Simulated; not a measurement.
# F6Pt, r2SCAN: a self-consistent calculation at fixed positions

Program: an electronic-structure code (development build), plane waves with its own PAW datasets. The cell is a crystal's, with a point defect. It was generated, and needn't be a real material.

## Input

Lengths are in Å, energies in eV and positions fractional. Keys for the starting density, mixing and convergence are left out.

```yaml
crystal:
  lattice:
    - [5.006989, -0.050925, -0.10183]
    - [-2.547597, 4.304937, 0.062862]
    - [-2.612383, 1.464714, 4.793209]
  atoms:
    - { symbol: F, position: [0.24309, 0.117754, 0.743163] }
    - { symbol: F, position: [0.888181, 0.38099, 0.749642] }
    - { symbol: F, position: [0.639946, 0.754401, 0.759772] }
    - { symbol: F, position: [0.749249, 0.880379, 0.248499] }
    - { symbol: F, position: [0.116607, 0.628808, 0.239819] }
    - { symbol: F, position: [0.369091, 0.246493, 0.241672] }
    - { symbol: Pt, position: [0.004706, 0.008059, 0.997964] }
kpoints:
  mp_grid: { grid: [5, 5, 4], shift: [0.5, 0.5, 0.0] }
magnetization:
  spin_polarized: false
scf:
  occupations: { method: fermi_dirac }
  lower_state_search: "off"
hamiltonian:
  pseudopotentials: { kind: paw }
  xc: r2scan
basis:
  ecutwfc: 500
```

## Result

- Free energy: -17385.7336 eV per cell, -2483.6762 eV per atom (its zero depends on the PAW datasets)
- Energy extrapolated to zero smearing: -17385.5835 eV per cell
- Valence electrons: 60
- k-points at the start of the run: 51
- Spin: not polarised

Electrons near each atom are the smooth valence density's integral over a sphere (radii in Å: F 0.96, Pt 1.40). The spheres may overlap, only waves up to 11 Å⁻¹ are summed, and the values aren't ionic charges.

| Atom | Electrons |
|---|---|
| F 1 | 6.57 |
| F 2 | 6.61 |
| F 3 | 6.63 |
| F 4 | 6.56 |
| F 5 | 6.61 |
| F 6 | 6.64 |
| Pt 7 | 17.40 |

Long-wave Fourier components of the smooth valence density, as the integral over the cell of the density times exp(-iG·r), in electrons:

| h k l | d, Å | Re | Im |
|---|---|---|---|
| 0 0 1 | 4.735 | 14.8 | 0.18 |
| 1 -1 -1 | 4.211 | 13.3 | -0.02 |
| 0 1 0 | 4.091 | 13.5 | -0.32 |
| 1 0 0 | 4.064 | 14.3 | -0.28 |
| 1 0 -1 | 3.720 | 16.8 | -1.07 |
| 0 1 1 | 3.673 | 16.2 | -0.10 |
| 1 -1 0 | 3.654 | 17.1 | 0.00 |
| 1 -1 -2 | 2.805 | 6.42 | -0.21 |
| 0 1 -1 | 2.726 | 5.29 | 0.03 |
| 1 0 1 | 2.692 | 5.11 | 0.49 |
| 2 -1 -1 | 2.502 | -3.59 | -0.12 |
| 1 -2 -1 | 2.500 | -5.49 | 0.55 |
| 1 1 0 | 2.457 | -5.76 | -0.61 |
| 1 0 -2 | 2.403 | 8.70 | -0.06 |

This state isn't known to be the ground state.
